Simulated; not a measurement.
# F6K2Co, r2SCAN: a self-consistent calculation at fixed positions

Program: an electronic-structure code (development build), plane waves with its own PAW datasets. The cell is a known structure type with other elements put in, then strained and with its atoms displaced. It was generated, and needn't be a real material.

## Input

Lengths are in Å, energies in eV and positions fractional. Keys for the starting density, mixing and convergence are left out.

```yaml
crystal:
  lattice:
    - [5.631982, 0.015406, 0.017179]
    - [-2.802649, 4.844525, 0.010911]
    - [0.013801, 0.01809, 4.505502]
  atoms:
    - { symbol: F, position: [0.165165, 0.845555, 0.235221] }
    - { symbol: F, position: [0.167675, 0.327979, 0.222128] }
    - { symbol: F, position: [0.664568, 0.840253, 0.219161] }
    - { symbol: F, position: [0.841306, 0.171076, 0.765308] }
    - { symbol: F, position: [0.311359, 0.165697, 0.773813] }
    - { symbol: F, position: [0.821891, 0.675221, 0.774254] }
    - { symbol: K, position: [0.315626, 0.650937, 0.698225] }
    - { symbol: K, position: [0.699653, 0.363957, 0.302779] }
    - { symbol: Co, position: [0.016301, 0.007831, 0.000765] }
kpoints:
  mp_grid: { grid: [4, 4, 4], shift: [0.5, 0.0, 0.5] }
magnetization:
  spin_polarized: false
scf:
  occupations: { method: fermi_dirac }
  lower_state_search: "off"
hamiltonian:
  pseudopotentials: { kind: paw }
  xc: r2scan
basis:
  ecutwfc: 500
```

## Result

- Free energy: -13079.5587 eV per cell, -1453.2843 eV per atom (its zero depends on the PAW datasets)
- Energy extrapolated to zero smearing: -13079.4370 eV per cell
- Valence electrons: 77
- k-points at the start of the run: 32
- Spin: not polarised

Electrons near each atom are the smooth valence density's integral over a sphere (radii in Å: F 0.96, K 1.40, Co 1.39). The spheres may overlap, only waves up to 11 Å⁻¹ are summed, and the values aren't ionic charges.

| Atom | Electrons |
|---|---|
| F 1 | 6.68 |
| F 2 | 6.68 |
| F 3 | 6.65 |
| F 4 | 6.66 |
| F 5 | 6.71 |
| F 6 | 6.67 |
| K 7 | 7.84 |
| K 8 | 7.84 |
| Co 9 | 17.66 |

Long-wave Fourier components of the smooth valence density, as its integral over the cell times exp(-iG·r), in electrons:

| h k l | d, Å | Re | Im |
|---|---|---|---|
| 1 0 0 | 4.883 | 16.7 | -1.54 |
| 1 -1 0 | 4.859 | 15.8 | 0.07 |
| 0 1 0 | 4.852 | 13.5 | -0.70 |
| 0 0 1 | 4.505 | 15.4 | 0.01 |
| 1 0 1 | 3.326 | 14.6 | -1.20 |
| 0 1 1 | 3.315 | 16.8 | -0.94 |
| 1 -1 1 | 3.306 | 15.8 | 0.73 |
| 1 -1 -1 | 3.302 | 16.4 | -1.13 |
| 1 0 -1 | 3.296 | 14.4 | -1.46 |
| 0 1 -1 | 3.288 | 14.4 | -0.38 |
| 2 -1 0 | 2.816 | 10.6 | -3.43 |
| 1 1 0 | 2.812 | 10.2 | -4.28 |
| 1 -2 0 | 2.798 | 10.7 | 0.12 |
| 2 0 0 | 2.441 | -10.7 | -2.73 |

This state isn't known to be the ground state.
